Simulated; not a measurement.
# Au2SrSi2, PBEsol: a self-consistent calculation at fixed positions

Program: an electronic-structure code (development build), plane waves with its own PAW datasets. The cell is strained, with displaced atoms. It was generated, and needn't be a real material.

## Input

Lengths are in Å, energies in eV and positions fractional. Keys for the starting density, mixing and convergence are left out.

```yaml
crystal:
  lattice:
    - [0.010403, 4.337798, 0.000525]
    - [4.329266, 0.010403, -0.010326]
    - [2.181815, 2.173492, -5.005439]
  atoms:
    - { symbol: Au, position: [0.745088, 0.271291, 0.500518] }
    - { symbol: Au, position: [0.221371, 0.72191, 0.518261] }
    - { symbol: Sr, position: [0.99699, 0.012742, 0.001101] }
    - { symbol: Si, position: [0.391732, 0.394387, 0.243953] }
    - { symbol: Si, position: [0.620647, 0.664602, 0.712153] }
kpoints:
  mp_grid: { grid: [5, 5, 4], shift: [0.0, 0.5, 0.5] }
magnetization:
  spin_polarized: false
scf:
  occupations: { method: cold, width: 0.0638 }
  lower_state_search: "off"
hamiltonian:
  pseudopotentials: { kind: paw }
  xc: pbesol
basis:
  ecutwfc: 420
```

## Result

- Free energy: -30751.5695 eV per cell, -6150.3139 eV per atom (its zero depends on the PAW datasets)
- Energy extrapolated to zero smearing: -30751.5692 eV per cell
- Valence electrons: 56
- k-points at the start of the run: 50
- Spin: not polarised

Electrons near each atom are the smooth valence density's integral over a sphere (radii in Å: Au 1.40, Sr 1.40, Si 1.40). The spheres may overlap, only waves up to 11 Å⁻¹ are summed, and the values aren't ionic charges.

| Atom | Electrons |
|---|---|
| Au 1 | 18.18 |
| Au 2 | 18.19 |
| Sr 3 | 8.13 |
| Si 4 | 3.48 |
| Si 5 | 3.80 |

Long-wave Fourier components of the smooth valence density, as its integral over the cell times exp(-iG·r), in electrons:

| h k l | d, Å | Re | Im |
|---|---|---|---|
| 0 0 1 | 5.000 | -24.7 | 1.75 |
| 1 0 0 | 3.980 | 5.35 | 0.45 |
| 0 1 1 | 3.980 | 6.30 | -0.52 |
| 1 0 1 | 3.979 | 3.39 | -0.17 |
| 0 1 0 | 3.966 | -0.79 | -0.12 |
| 1 1 1 | 3.072 | -16.5 | -2.13 |
| 1 -1 0 | 3.057 | -16.8 | -1.19 |
| 0 1 2 | 2.647 | 4.04 | -0.18 |
| 1 0 -1 | 2.644 | 2.19 | -0.51 |
| 1 0 2 | 2.643 | 4.22 | 0.30 |
| 0 1 -1 | 2.635 | 9.14 | -0.27 |
| 1 1 2 | 2.621 | 23.8 | -0.10 |
| 1 1 0 | 2.614 | 23.5 | 2.29 |
| 1 -1 -1 | 2.612 | 24.0 | 3.29 |

This state isn't known to be the ground state.
